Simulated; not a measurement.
# Bi2K2F12, PBE: a self-consistent calculation at fixed positions

Program: an electronic-structure code (development build), plane waves with its own PAW datasets. The cell is strained, with displaced atoms. It was generated, and needn't be a real material.

## Input

Lengths are in Å, energies in eV and positions fractional. Keys for the starting density, mixing and convergence are left out.

```yaml
crystal:
  lattice:
    - [5.154821, -0.186828, 0.016058]
    - [-0.186828, 5.319349, 0.109191]
    - [0.030812, 0.209518, 9.952979]
  atoms:
    - { symbol: Bi, position: [0.021312, 0.994181, 0.231151] }
    - { symbol: Bi, position: [0.014981, 0.969993, 0.743664] }
    - { symbol: K, position: [0.507176, 0.480915, 0.004425] }
    - { symbol: K, position: [0.442964, 0.535723, 0.476712] }
    - { symbol: F, position: [0.256266, 0.715323, 0.246243] }
    - { symbol: F, position: [0.745944, 0.713433, 0.742417] }
    - { symbol: F, position: [0.714905, 0.290043, 0.255919] }
    - { symbol: F, position: [0.320165, 0.285012, 0.7274] }
    - { symbol: F, position: [0.285723, 0.129682, 0.11403] }
    - { symbol: F, position: [0.152784, 0.727178, 0.892754] }
    - { symbol: F, position: [0.742992, 0.869789, 0.095017] }
    - { symbol: F, position: [0.86234, 0.267108, 0.884635] }
    - { symbol: F, position: [0.704293, 0.10772, 0.600941] }
    - { symbol: F, position: [0.877576, 0.696197, 0.395187] }
    - { symbol: F, position: [0.290526, 0.87519, 0.598936] }
    - { symbol: F, position: [0.118562, 0.246684, 0.38399] }
kpoints:
  mp_grid: { grid: [4, 4, 2], shift: [0.5, 0.0, 0.0] }
magnetization:
  spin_polarized: false
scf:
  occupations: { method: fermi_dirac }
  lower_state_search: "off"
hamiltonian:
  pseudopotentials: { kind: paw }
  xc: pbe
basis:
  ecutwfc: 420
```

## Result

- Free energy: -37566.5005 eV per cell, -2347.9063 eV per atom (its zero depends on the PAW datasets)
- Energy extrapolated to zero smearing: -37566.4906 eV per cell
- Valence electrons: 132
- k-points at the start of the run: 16
- Spin: not polarised

Electrons near each atom are the smooth valence density's integral over a sphere (radii in Å: Bi 1.40, K 1.40, F 0.96). The spheres may overlap, only waves up to 11 Å⁻¹ are summed, and the values aren't ionic charges.

| Atom | Electrons |
|---|---|
| Bi 1 | 13.04 |
| Bi 2 | 12.86 |
| K 3 | 7.87 |
| K 4 | 7.88 |
| F 5 | 6.70 |
| F 6 | 6.73 |
| F 7 | 6.57 |
| F 8 | 6.58 |
| F 9 | 6.77 |
| F 10 | 6.65 |
| F 11 | 6.65 |
| F 12 | 6.59 |
| F 13 | 6.56 |
| F 14 | 6.59 |
| F 15 | 6.64 |
| F 16 | 6.64 |

Long-wave Fourier components of the smooth valence density, as its integral over the cell times exp(-iG·r), in electrons:

| h k l | d, Å | Re | Im |
|---|---|---|---|
| 0 0 1 | 9.946 | -0.65 | -1.65 |
| 0 1 0 | 5.306 | 17.6 | 3.33 |
| 1 0 0 | 5.145 | 16.3 | -4.26 |
| 0 0 2 | 4.973 | -21.9 | -3.28 |
| 0 1 1 | 4.765 | -1.83 | 0.34 |
| 0 1 -1 | 4.602 | 2.79 | -2.90 |
| 1 0 1 | 4.586 | -1.05 | 0.77 |
| 1 0 -1 | 4.554 | 3.16 | 4.36 |
| 1 -1 0 | 3.833 | 23.7 | -6.39 |
| 0 1 2 | 3.707 | -19.8 | -22.6 |
| 1 -1 -1 | 3.606 | 1.13 | -3.13 |
| 1 0 2 | 3.591 | -24.4 | 17.8 |
| 1 1 0 | 3.568 | 25.7 | 3.42 |
| 1 0 -2 | 3.561 | -21.6 | -15.8 |

This state isn't known to be the ground state.
